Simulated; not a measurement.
# Pb2Sn, a composed functional: a self-consistent calculation at fixed positions

Program: an electronic-structure code (development build), plane waves with its own PAW datasets. The cell is a known structure type with other elements put in, at an estimated volume. It was generated, and needn't be a real material.

## Input

Lengths are in Å, energies in eV and positions fractional. Keys for the starting density, mixing and convergence are left out.

```yaml
crystal:
  lattice:
    - [0.0, 3.345762, 3.345762]
    - [3.345762, 0.0, 3.345762]
    - [3.345762, 3.345762, 0.0]
  atoms:
    - { symbol: Pb, position: [0.25, 0.25, 0.25] }
    - { symbol: Pb, position: [0.75, 0.75, 0.75] }
    - { symbol: Sn, position: [0.0, 0.0, 0.0] }
kpoints:
  mp_grid: { grid: [5, 5, 5], shift: [0.0, 0.0, 0.0] }
magnetization:
  spin_polarized: false
scf:
  occupations: { method: fermi_dirac }
  lower_state_search: "off"
hamiltonian:
  pseudopotentials: { kind: paw }
  xc: { exchange: { slater: 0.13, rpbe: 0.87 }, correlation: pbe }
basis:
  ecutwfc: 420
```

## Result

- Free energy: -29738.2042 eV per cell, -9912.7347 eV per atom (its zero depends on the PAW datasets)
- Energy extrapolated to zero smearing: -29738.1653 eV per cell
- Valence electrons: 42
- k-points at the start of the run: 10
- Spin: not polarised

Electrons near each atom are the smooth valence density's integral over a sphere (radii in Å: Pb 1.40, Sn 1.40). The spheres may overlap, only waves up to 11 Å⁻¹ are summed, and the values aren't ionic charges.

| Atom | Electrons |
|---|---|
| Pb 1 | 12.23 |
| Pb 2 | 12.23 |
| Sn 3 | 12.52 |

Long-wave Fourier components of the smooth valence density, as its integral over the cell times exp(-iG·r), in electrons:

| h k l | d, Å | Re | Im |
|---|---|---|---|
| 0 0 1 | 3.863 | 9.84 | 0.00 |
| 0 1 0 | 3.863 | 9.84 | 0.00 |
| 1 0 0 | 3.863 | 9.84 | 0.00 |
| 1 1 1 | 3.863 | 9.84 | 0.00 |
| 0 1 1 | 3.346 | -7.74 | 0.00 |
| 1 0 1 | 3.346 | -7.74 | 0.00 |
| 1 1 0 | 3.346 | -7.74 | 0.00 |
| 0 1 -1 | 2.366 | 17.5 | 0.00 |
| 1 0 -1 | 2.366 | 17.5 | 0.00 |
| 1 1 2 | 2.366 | 17.5 | 0.00 |
| 1 2 1 | 2.366 | 17.5 | 0.00 |
| 1 -1 0 | 2.366 | 17.5 | 0.00 |
| 2 1 1 | 2.366 | 17.5 | 0.00 |
| 1 1 -1 | 2.018 | 5.21 | 0.00 |

This state isn't known to be the ground state.
